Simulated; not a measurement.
# HgCd4As3, r2SCANh: a self-consistent calculation at fixed positions

Program: an electronic-structure code (development build), plane waves with its own PAW datasets. The cell is a known structure type with other elements put in, then strained and with its atoms displaced. It was generated, and needn't be a real material.

## Input

Lengths are in Å, energies in eV and positions fractional. Keys for the starting density, mixing and convergence are left out.

```yaml
crystal:
  lattice:
    - [2.247577, 3.866395, -0.150159]
    - [-2.209138, 3.844201, 0.117107]
    - [-0.686408, -2.618294, 11.360948]
  atoms:
    - { symbol: Hg, position: [0.499627, 0.502101, 0.499407] }
    - { symbol: Cd, position: [0.060431, 0.125458, 0.263166] }
    - { symbol: Cd, position: [0.900347, 0.933305, 0.732899] }
    - { symbol: Cd, position: [0.318526, 0.252987, 0.889248] }
    - { symbol: Cd, position: [0.688211, 0.705167, 0.114045] }
    - { symbol: As, position: [0.168453, 0.297978, 0.65884] }
    - { symbol: As, position: [0.761435, 0.807653, 0.346697] }
    - { symbol: As, position: [0.989595, 0.995848, 0.007246] }
kpoints:
  mp_grid: { grid: [3, 3, 1], shift: [0, 0, 0] }
magnetization:
  spin_polarized: false
scf:
  occupations: { method: gaussian, width: 0.06 }
hamiltonian:
  pseudopotentials: { kind: paw }
  xc: r2scanh
basis:
  ecutwfc: 500
```

## Result

The hybrid ran on the mesh above. Its free energy and density were then corrected to a 5×5×2 mesh, by adding the change that an r2SCAN run showed between the two meshes.

- Free energy: -61491.6641 eV per cell, -7686.4580 eV per atom (its zero depends on the PAW datasets)
- Valence electrons: 145
- k-points at the start of the run: 5
- Spin: not polarised

Electrons near each atom are the smooth valence density's integral over a sphere (radii in Å: Hg 1.40, Cd 1.40, As 1.40). The spheres may overlap, only waves up to 11 Å⁻¹ are summed, and the values aren't ionic charges.

| Atom | Electrons |
|---|---|
| Hg 1 | 18.49 |
| Cd 2 | 18.75 |
| Cd 3 | 18.75 |
| Cd 4 | 18.73 |
| Cd 5 | 18.73 |
| As 6 | 14.07 |
| As 7 | 14.02 |
| As 8 | 14.08 |

Long-wave Fourier components of the smooth valence density, as its integral over the cell times exp(-iG·r), in electrons:

| h k l | d, Å | Re | Im |
|---|---|---|---|
| 0 0 1 | 11.289 | 4.78 | -0.81 |
| 0 0 2 | 5.644 | -8.62 | -1.68 |
| 1 0 -1 | 3.853 | -10.7 | -2.28 |
| 0 1 0 | 3.846 | 17.8 | -5.02 |
| 1 1 -1 | 3.834 | 19.6 | -1.81 |
| 1 0 0 | 3.788 | 17.8 | 5.74 |
| 0 0 3 | 3.763 | 11.9 | -2.09 |
| 1 1 0 | 3.753 | -7.57 | -0.39 |
| 0 1 -1 | 3.657 | -0.68 | 0.40 |
| 0 1 1 | 3.625 | 39.5 | -1.42 |
| 1 0 -2 | 3.519 | -43.0 | 3.39 |
| 1 1 -2 | 3.519 | 33.0 | 3.70 |
| 1 0 1 | 3.377 | 30.5 | 0.63 |
| 1 1 1 | 3.340 | -41.0 | -3.12 |

This state isn't known to be the ground state.
